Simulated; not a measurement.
# W2Li2O8Ni, PBE: a self-consistent calculation at fixed positions

Program: an electronic-structure code (development build), plane waves with its own PAW datasets. The cell is a slab in vacuum. It was generated, and needn't be a real material.

## Input

Lengths are in Å, energies in eV and positions fractional. Keys for the starting density, mixing and convergence are left out.

```yaml
crystal:
  lattice:
    - [5.782351, 0.0, 0.0]
    - [-2.147822, -4.542719, 0.0]
    - [0.0, 0.0, 14.3806]
  atoms:
    - { symbol: W, position: [0.78497, 0.391819, 0.243273], spin: 1.0 }
    - { symbol: W, position: [0.590966, 0.806019, 0.112783], spin: 1.0 }
    - { symbol: Li, position: [0.19247, 0.116667, 0.089071] }
    - { symbol: Li, position: [0.209798, 0.126478, 0.270613] }
    - { symbol: O, position: [0.579205, 0.168152, 0.34272] }
    - { symbol: O, position: [0.795625, 0.031953, 0.01054] }
    - { symbol: O, position: [0.059165, 0.645916, 0.313772] }
    - { symbol: O, position: [0.295522, 0.490877, 0.0611] }
    - { symbol: O, position: [0.841133, 0.59877, 0.122612] }
    - { symbol: O, position: [0.560509, 0.598554, 0.245727] }
    - { symbol: O, position: [0.949865, 0.161145, 0.204774] }
    - { symbol: O, position: [0.452138, 0.061535, 0.163896] }
    - { symbol: Ni, position: [0.428446, 0.744624, 0.376524], spin: 2.0 }
kpoints:
  mp_grid: { grid: [4, 4, 1], shift: [0.5, 0.0, 0.0] }
magnetization:
  spin_polarized: true
scf:
  occupations: { method: fermi_dirac }
hamiltonian:
  pseudopotentials: { kind: paw }
  xc: pbe
basis:
  ecutwfc: 420
```

## Result

- Free energy: -31559.1353 eV per cell, -2427.6258 eV per atom (its zero depends on the PAW datasets)
- Energy extrapolated to zero smearing: -31559.0815 eV per cell
- Valence electrons: 100
- k-points at the start of the run: 8
- Spin: collinear
- Total spin moment of the cell: about 1.9 μB

Electrons near each atom are the smooth valence density's integral over a sphere (radii in Å: W 1.40, Li 1.40, O 0.95, Ni 1.38). The spheres may overlap, only waves up to 11 Å⁻¹ are summed, and the values aren't ionic charges. The spin moments are the program's own, from other spheres that don't overlap.

| Atom | Electrons | Spin moment, μB |
|---|---|---|
| W 1 | 13.30 | 0.00 |
| W 2 | 12.72 | -0.01 |
| Li 3 | 3.46 | 0.00 |
| Li 4 | 3.12 | 0.00 |
| O 5 | 5.68 | 0.10 |
| O 6 | 5.50 | 0.09 |
| O 7 | 5.67 | 0.06 |
| O 8 | 5.59 | 0.03 |
| O 9 | 5.64 | 0.05 |
| O 10 | 5.69 | 0.09 |
| O 11 | 5.73 | 0.02 |
| O 12 | 5.72 | 0.01 |
| Ni 13 | 16.97 | 1.31 |

Long-wave Fourier components of the smooth valence density, as the integral over the cell of the density times exp(-iG·r), in electrons:

| h k l | d, Å | Re | Im |
|---|---|---|---|
| 0 0 1 | 14.381 | 15.5 | -72.9 |
| 0 0 2 | 7.190 | -20.9 | -7.25 |
| 1 0 0 | 5.228 | -21.4 | 12.3 |
| 1 0 1 | 4.913 | 15.5 | 25.4 |
| 1 0 -1 | 4.913 | -4.01 | -3.98 |
| 0 0 3 | 4.793 | 9.15 | -10.3 |
| 0 1 0 | 4.543 | -3.34 | 13.3 |
| 1 -1 0 | 4.515 | -12.4 | 17.9 |
| 0 1 1 | 4.332 | 11.1 | 0.39 |
| 0 1 -1 | 4.332 | -3.42 | -11.9 |
| 1 -1 1 | 4.308 | 17.3 | 16.6 |
| 1 -1 -1 | 4.308 | 6.79 | -7.07 |
| 1 0 2 | 4.228 | 9.56 | -15.3 |
| 1 0 -2 | 4.228 | -13.0 | -0.76 |

This state isn't known to be the ground state.
